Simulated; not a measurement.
# Br8AuHg2Rb2, a composed functional: a self-consistent calculation at fixed positions

Program: an electronic-structure code (development build), plane waves with its own PAW datasets. The cell is a known structure type with other elements put in, at an estimated volume. It was generated, and needn't be a real material.

## Input

Lengths are in Å, energies in eV and positions fractional. Keys for the starting density, mixing and convergence are left out.

```yaml
crystal:
  lattice:
    - [5.921399, 3.545745, 0.0]
    - [5.921399, -3.545745, 0.0]
    - [3.416865, 0.0, -9.648922]
  atoms:
    - { symbol: Br, position: [0.9144, 0.9144, 0.695] }
    - { symbol: Br, position: [0.0856, 0.0856, 0.305] }
    - { symbol: Au, position: [0.0, 0.0, 0.0] }
    - { symbol: Br, position: [0.3484, 0.3484, 0.4979] }
    - { symbol: Br, position: [0.6516, 0.6516, 0.5021] }
    - { symbol: Br, position: [0.8968, 0.373, 0.8663] }
    - { symbol: Br, position: [0.627, 0.1032, 0.1337] }
    - { symbol: Br, position: [0.1032, 0.627, 0.1337] }
    - { symbol: Br, position: [0.373, 0.8968, 0.8663] }
    - { symbol: Hg, position: [0.1321, 0.1321, 0.6074] }
    - { symbol: Hg, position: [0.8679, 0.8679, 0.3926] }
    - { symbol: Rb, position: [0.3973, 0.3973, 0.8335] }
    - { symbol: Rb, position: [0.6027, 0.6027, 0.1665] }
kpoints:
  mp_grid: { grid: [3, 3, 2], shift: [0.5, 0.5, 0.5] }
magnetization:
  spin_polarized: false
scf:
  occupations: { method: cold, width: 0.0315 }
  lower_state_search: "off"
hamiltonian:
  pseudopotentials: { kind: paw }
  xc: { exchange: b88, correlation: pbe }
basis:
  ecutwfc: 420
```

## Result

- Free energy: -69830.2232 eV per cell, -5371.5556 eV per atom (its zero depends on the PAW datasets)
- Energy extrapolated to zero smearing: -69830.2235 eV per cell
- Valence electrons: 133
- k-points at the start of the run: 6
- Spin: not polarised

Electrons near each atom are the smooth valence density's integral over a sphere (radii in Å: Br 1.40, Au 1.40, Hg 1.40, Rb 1.40). The spheres may overlap, only waves up to 11 Å⁻¹ are summed, and the values aren't ionic charges.

| Atom | Electrons |
|---|---|
| Br 1 | 6.10 |
| Br 2 | 6.10 |
| Au 3 | 18.09 |
| Br 4 | 6.11 |
| Br 5 | 6.11 |
| Br 6 | 6.18 |
| Br 7 | 6.18 |
| Br 8 | 6.18 |
| Br 9 | 6.18 |
| Hg 10 | 18.58 |
| Hg 11 | 18.58 |
| Rb 12 | 7.46 |
| Rb 13 | 7.46 |

Long-wave Fourier components of the smooth valence density, as its integral over the cell times exp(-iG·r), in electrons:

| h k l | d, Å | Re | Im |
|---|---|---|---|
| 0 0 1 | 9.649 | -3.41 | 0.00 |
| 0 1 0 | 5.986 | 33.1 | 0.00 |
| 1 0 0 | 5.986 | 33.1 | 0.00 |
| 1 1 1 | 5.731 | 38.0 | 0.00 |
| 1 1 0 | 5.582 | 15.9 | 0.00 |
| 0 1 1 | 5.551 | 15.0 | 0.00 |
| 1 0 1 | 5.551 | 15.0 | 0.00 |
| 0 0 2 | 4.824 | 16.4 | 0.00 |
| 0 1 -1 | 4.722 | -20.7 | 0.00 |
| 1 0 -1 | 4.722 | -20.7 | 0.00 |
| 1 1 2 | 4.460 | -10.6 | 0.00 |
| 1 1 -1 | 4.255 | 2.92 | 0.00 |
| 0 1 2 | 4.135 | 0.54 | 0.00 |
| 1 0 2 | 4.135 | 0.54 | 0.00 |

This state isn't known to be the ground state.
